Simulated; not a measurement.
# La2Ga4C4, a composed functional: a self-consistent calculation at fixed positions

Program: an electronic-structure code (development build), plane waves with its own PAW datasets. The cell is a known structure type with other elements put in, at an estimated volume. It was generated, and needn't be a real material.

## Input

Lengths are in Å, energies in eV and positions fractional. Keys for the starting density, mixing and convergence are left out.

```yaml
crystal:
  lattice:
    - [6.105096, 0.0, 0.0]
    - [0.0, 6.105096, 0.0]
    - [0.0, 0.0, 4.473944]
  atoms:
    - { symbol: La, position: [0.0, 0.0, 0.0] }
    - { symbol: La, position: [0.5, 0.5, 0.0] }
    - { symbol: Ga, position: [0.3613, 0.8613, 0.5] }
    - { symbol: Ga, position: [0.1387, 0.3613, 0.5] }
    - { symbol: Ga, position: [0.6387, 0.1387, 0.5] }
    - { symbol: Ga, position: [0.8613, 0.6387, 0.5] }
    - { symbol: C, position: [0.1601, 0.6601, 0.5] }
    - { symbol: C, position: [0.3399, 0.1601, 0.5] }
    - { symbol: C, position: [0.8399, 0.3399, 0.5] }
    - { symbol: C, position: [0.6601, 0.8399, 0.5] }
kpoints:
  mp_grid: { grid: [3, 3, 4], shift: [0.5, 0.5, 0.0] }
magnetization:
  spin_polarized: false
scf:
  occupations: { method: gaussian, width: 0.0305 }
  lower_state_search: "off"
hamiltonian:
  pseudopotentials: { kind: paw }
  xc: { exchange: pbe, correlation: lyp }
basis:
  ecutwfc: 420
```

## Result

- Free energy: -28618.0570 eV per cell, -2861.8057 eV per atom (its zero depends on the PAW datasets)
- Energy extrapolated to zero smearing: -28618.0514 eV per cell
- Valence electrons: 90
- k-points at the start of the run: 9
- Spin: not polarised

Electrons near each atom are the smooth valence density's integral over a sphere (radii in Å: La 1.40, Ga 1.40, C 1.06). The spheres may overlap, only waves up to 11 Å⁻¹ are summed, and the values aren't ionic charges.

| Atom | Electrons |
|---|---|
| La 1 | 8.17 |
| La 2 | 8.17 |
| Ga 3 | 13.59 |
| Ga 4 | 13.59 |
| Ga 5 | 13.59 |
| Ga 6 | 13.59 |
| C 7 | 4.22 |
| C 8 | 4.22 |
| C 9 | 4.22 |
| C 10 | 4.22 |

Long-wave Fourier components of the smooth valence density, as its integral over the cell times exp(-iG·r), in electrons:

| h k l | d, Å | Re | Im |
|---|---|---|---|
| 0 0 1 | 4.474 | -43.2 | 0.00 |
| 1 1 0 | 4.317 | -8.64 | 0.00 |
| 1 -1 0 | 4.317 | -8.64 | 0.00 |
| 1 1 1 | 3.107 | 26.8 | 0.00 |
| 1 1 -1 | 3.107 | 26.8 | 0.00 |
| 1 -1 1 | 3.107 | 26.8 | 0.00 |
| 1 -1 -1 | 3.107 | 26.8 | 0.00 |
| 0 2 0 | 3.053 | -2.68 | 0.00 |
| 2 0 0 | 3.053 | -2.68 | 0.00 |
| 1 2 0 | 2.730 | 19.0 | 0.00 |
| 1 -2 0 | 2.730 | -19.0 | 0.00 |
| 2 1 0 | 2.730 | -19.0 | 0.00 |
| 2 -1 0 | 2.730 | 19.0 | 0.00 |
| 0 2 1 | 2.522 | 14.8 | 0.00 |

This state isn't known to be the ground state.
